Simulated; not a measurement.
# Se2LuCs, a composed functional: a self-consistent calculation at fixed positions

Program: an electronic-structure code (development build), plane waves with its own PAW datasets. The cell is a known structure type with other elements put in, then strained and with its atoms displaced. It was generated, and needn't be a real material.

## Input

Lengths are in Å, energies in eV and positions fractional. Keys for the starting density, mixing and convergence are left out.

```yaml
crystal:
  lattice:
    - [4.283666, -0.157851, -0.145363]
    - [-2.278536, 3.758278, 0.106428]
    - [-0.185951, -2.378621, 7.599797]
  atoms:
    - { symbol: Se, position: [0.27442, 0.491079, 0.700892] }
    - { symbol: Se, position: [0.802412, 0.577225, 0.313695] }
    - { symbol: Lu, position: [0.513156, 0.087289, 0.523044] }
    - { symbol: Cs, position: [0.969869, 0.976537, 0.982614] }
kpoints:
  mp_grid: { grid: [3, 3, 1], shift: [0, 0, 0] }
magnetization:
  spin_polarized: false
scf:
  occupations: { method: fermi_dirac, width: 0.012 }
hamiltonian:
  pseudopotentials: { kind: paw }
  xc: { preset: r2scan0, exx: 0.325 }
basis:
  ecutwfc: 500
```

## Result

The hybrid ran on the mesh above. Its free energy and density were then corrected to a 5×5×3 mesh, by adding the change that an r2SCAN run showed between the two meshes.

- Free energy: -31385.7600 eV per cell, -7846.4400 eV per atom (its zero depends on the PAW datasets)
- Valence electrons: 66
- k-points at the start of the run: 5
- Spin: not polarised

Electrons near each atom are the smooth valence density's integral over a sphere (radii in Å: Se 1.40, Lu 1.40, Cs 1.40). The spheres may overlap, only waves up to 11 Å⁻¹ are summed, and the values aren't ionic charges.

| Atom | Electrons |
|---|---|
| Se 1 | 15.29 |
| Se 2 | 15.17 |
| Lu 3 | 22.74 |
| Cs 4 | 6.74 |

Long-wave Fourier components of the smooth valence density, as its integral over the cell times exp(-iG·r), in electrons:

| h k l | d, Å | Re | Im |
|---|---|---|---|
| 0 0 1 | 7.608 | -26.0 | 4.54 |
| 0 0 2 | 3.804 | 3.73 | -2.79 |
| 1 -1 0 | 3.803 | -8.16 | -8.56 |
| 0 1 -1 | 3.616 | -11.1 | 7.22 |
| 1 -1 1 | 3.542 | -2.21 | 8.26 |
| 0 1 0 | 3.510 | -3.00 | -4.17 |
| 1 0 0 | 3.507 | -12.5 | 1.72 |
| 1 0 -1 | 3.464 | -0.42 | 5.95 |
| 1 -1 -1 | 3.277 | 38.2 | 10.4 |
| 0 1 -2 | 3.067 | 40.0 | -7.12 |
| 1 0 1 | 2.964 | 38.2 | -8.58 |
| 1 0 -2 | 2.888 | -1.39 | -5.40 |
| 0 1 1 | 2.882 | 1.83 | 8.19 |
| 1 -1 2 | 2.830 | -3.26 | -3.57 |

This state isn't known to be the ground state.
